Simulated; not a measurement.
# Re12Sc, PBE: a self-consistent calculation at fixed positions

Program: an electronic-structure code (development build), plane waves with its own PAW datasets. The cell is a known structure type with other elements put in, at an estimated volume. It was generated, and needn't be a real material.

## Input

Lengths are in Å, energies in eV and positions fractional. Keys for the starting density, mixing and convergence are left out.

```yaml
crystal:
  lattice:
    - [0.0, 0.0, 5.090595]
    - [4.364641, -4.364641, 2.545298]
    - [4.364641, 4.364641, -2.545298]
  atoms:
    - { symbol: Re, position: [0.5, 0.0, 0.5] }
    - { symbol: Re, position: [0.5, 0.5, 0.0] }
    - { symbol: Re, position: [0.0, 0.0, 0.5] }
    - { symbol: Re, position: [0.0, 0.5, 0.0] }
    - { symbol: Sc, position: [0.0, 0.0, 0.0] }
    - { symbol: Re, position: [0.0, 0.361, 0.361] }
    - { symbol: Re, position: [0.361, 0.639, 0.361] }
    - { symbol: Re, position: [0.0, 0.639, 0.639] }
    - { symbol: Re, position: [0.639, 0.361, 0.639] }
    - { symbol: Re, position: [0.5, 0.777, 0.777] }
    - { symbol: Re, position: [0.277, 0.223, 0.777] }
    - { symbol: Re, position: [0.5, 0.223, 0.223] }
    - { symbol: Re, position: [0.723, 0.777, 0.223] }
kpoints:
  mp_grid: { grid: [4, 3, 3], shift: [0.0, 0.0, 0.0] }
magnetization:
  spin_polarized: false
scf:
  occupations: { method: tetrahedron }
  lower_state_search: "off"
hamiltonian:
  pseudopotentials: { kind: paw }
  xc: pbe
basis:
  ecutwfc: 420
```

## Result

- Free energy: -132550.6454 eV per cell, -10196.2035 eV per atom (its zero depends on the PAW datasets)
- Valence electrons: 191
- k-points at the start of the run: 14
- Spin: not polarised

Electrons near each atom are the smooth valence density's integral over a sphere (radii in Å: Re 1.40, Sc 1.40). The spheres may overlap, only waves up to 11 Å⁻¹ are summed, and the values aren't ionic charges.

| Atom | Electrons |
|---|---|
| Re 1 | 14.42 |
| Re 2 | 14.42 |
| Re 3 | 14.43 |
| Re 4 | 14.43 |
| Sc 5 | 9.49 |
| Re 6 | 14.07 |
| Re 7 | 14.07 |
| Re 8 | 14.07 |
| Re 9 | 14.07 |
| Re 10 | 14.21 |
| Re 11 | 14.21 |
| Re 12 | 14.21 |
| Re 13 | 14.21 |

Long-wave Fourier components of the smooth valence density, as its integral over the cell times exp(-iG·r), in electrons:

| h k l | d, Å | Re | Im |
|---|---|---|---|
| 0 0 1 | 6.173 | -14.9 | 0.00 |
| 0 1 0 | 6.173 | -14.9 | 0.00 |
| 1 0 0 | 4.397 | -9.92 | 0.00 |
| 1 0 -1 | 4.397 | -9.92 | 0.00 |
| 1 1 0 | 4.397 | -9.92 | 0.00 |
| 1 1 -1 | 4.397 | -9.93 | 0.00 |
| 0 1 1 | 4.365 | -16.7 | 0.00 |
| 0 1 -1 | 4.365 | -16.7 | 0.00 |
| 1 0 1 | 3.098 | 5.79 | 0.00 |
| 1 0 -2 | 3.098 | 5.79 | 0.00 |
| 1 1 1 | 3.098 | 5.80 | 0.00 |
| 1 2 0 | 3.098 | 5.79 | 0.00 |
| 1 -1 0 | 3.098 | 5.79 | 0.00 |
| 1 -1 -1 | 3.098 | 5.80 | 0.00 |

This state isn't known to be the ground state.
